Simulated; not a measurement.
# CsO10Ba2W3, PBE: a self-consistent calculation at fixed positions

Program: an electronic-structure code (development build), plane waves with its own PAW datasets. The cell is a known structure type with other elements put in, at an estimated volume. It was generated, and needn't be a real material.

## Input

Lengths are in Å, energies in eV and positions fractional. Keys for the starting density, mixing and convergence are left out.

```yaml
crystal:
  lattice:
    - [3.943393, 0.0, 0.0]
    - [0.0, 3.943393, 0.0]
    - [0.0, 0.0, 15.449105]
  atoms:
    - { symbol: Cs, position: [0.5, 0.5, 0.5] }
    - { symbol: O, position: [0.0, 0.0, 0.402] }
    - { symbol: O, position: [0.0, 0.0, 0.598] }
    - { symbol: O, position: [0.0, 0.5, 0.268] }
    - { symbol: O, position: [0.5, 0.0, 0.268] }
    - { symbol: O, position: [0.0, 0.5, 0.732] }
    - { symbol: O, position: [0.5, 0.0, 0.732] }
    - { symbol: Ba, position: [0.5, 0.5, 0.1437] }
    - { symbol: Ba, position: [0.5, 0.5, 0.8563] }
    - { symbol: W, position: [0.0, 0.0, 0.2908] }
    - { symbol: W, position: [0.0, 0.0, 0.7092] }
    - { symbol: O, position: [0.0, 0.0, 0.122] }
    - { symbol: O, position: [0.0, 0.0, 0.878] }
    - { symbol: O, position: [0.0, 0.5, 0.0] }
    - { symbol: O, position: [0.5, 0.0, 0.0] }
    - { symbol: W, position: [0.0, 0.0, 0.0] }
kpoints:
  mp_grid: { grid: [5, 5, 2], shift: [0.0, 0.0, 0.5] }
magnetization:
  spin_polarized: false
scf:
  occupations: { method: fermi_dirac }
  lower_state_search: "off"
hamiltonian:
  pseudopotentials: { kind: paw }
  xc: pbe
basis:
  ecutwfc: 420
```

## Result

- Free energy: -54411.0384 eV per cell, -3400.6899 eV per atom (its zero depends on the PAW datasets)
- Energy extrapolated to zero smearing: -54410.9302 eV per cell
- Valence electrons: 131
- k-points at the start of the run: 6
- Spin: not polarised

Electrons near each atom are the smooth valence density's integral over a sphere (radii in Å: Cs 1.40, O 0.95, Ba 1.40, W 1.40). The spheres may overlap, only waves up to 11 Å⁻¹ are summed, and the values aren't ionic charges.

| Atom | Electrons |
|---|---|
| Cs 1 | 6.70 |
| O 2 | 5.78 |
| O 3 | 5.78 |
| O 4 | 5.76 |
| O 5 | 5.76 |
| O 6 | 5.76 |
| O 7 | 5.76 |
| Ba 8 | 7.44 |
| Ba 9 | 7.44 |
| W 10 | 13.31 |
| W 11 | 13.31 |
| O 12 | 5.75 |
| O 13 | 5.75 |
| O 14 | 5.80 |
| O 15 | 5.80 |
| W 16 | 13.49 |

Long-wave Fourier components of the smooth valence density, as its integral over the cell times exp(-iG·r), in electrons:

| h k l | d, Å | Re | Im |
|---|---|---|---|
| 0 0 1 | 15.449 | 18.0 | 0.00 |
| 0 0 2 | 7.725 | -12.3 | 0.00 |
| 0 0 3 | 5.150 | 21.8 | 0.00 |
| 0 1 0 | 3.943 | 33.0 | 0.00 |
| 1 0 0 | 3.943 | 33.0 | 0.00 |
| 0 0 4 | 3.862 | 24.3 | 0.00 |
| 0 1 1 | 3.821 | 1.71 | 0.00 |
| 0 1 -1 | 3.821 | 1.71 | 0.00 |
| 1 0 1 | 3.821 | 1.71 | 0.00 |
| 1 0 -1 | 3.821 | 1.71 | 0.00 |
| 0 1 2 | 3.512 | -4.30 | 0.00 |
| 0 1 -2 | 3.512 | -4.30 | 0.00 |
| 1 0 2 | 3.512 | -4.30 | 0.00 |
| 1 0 -2 | 3.512 | -4.30 | 0.00 |

This state isn't known to be the ground state.
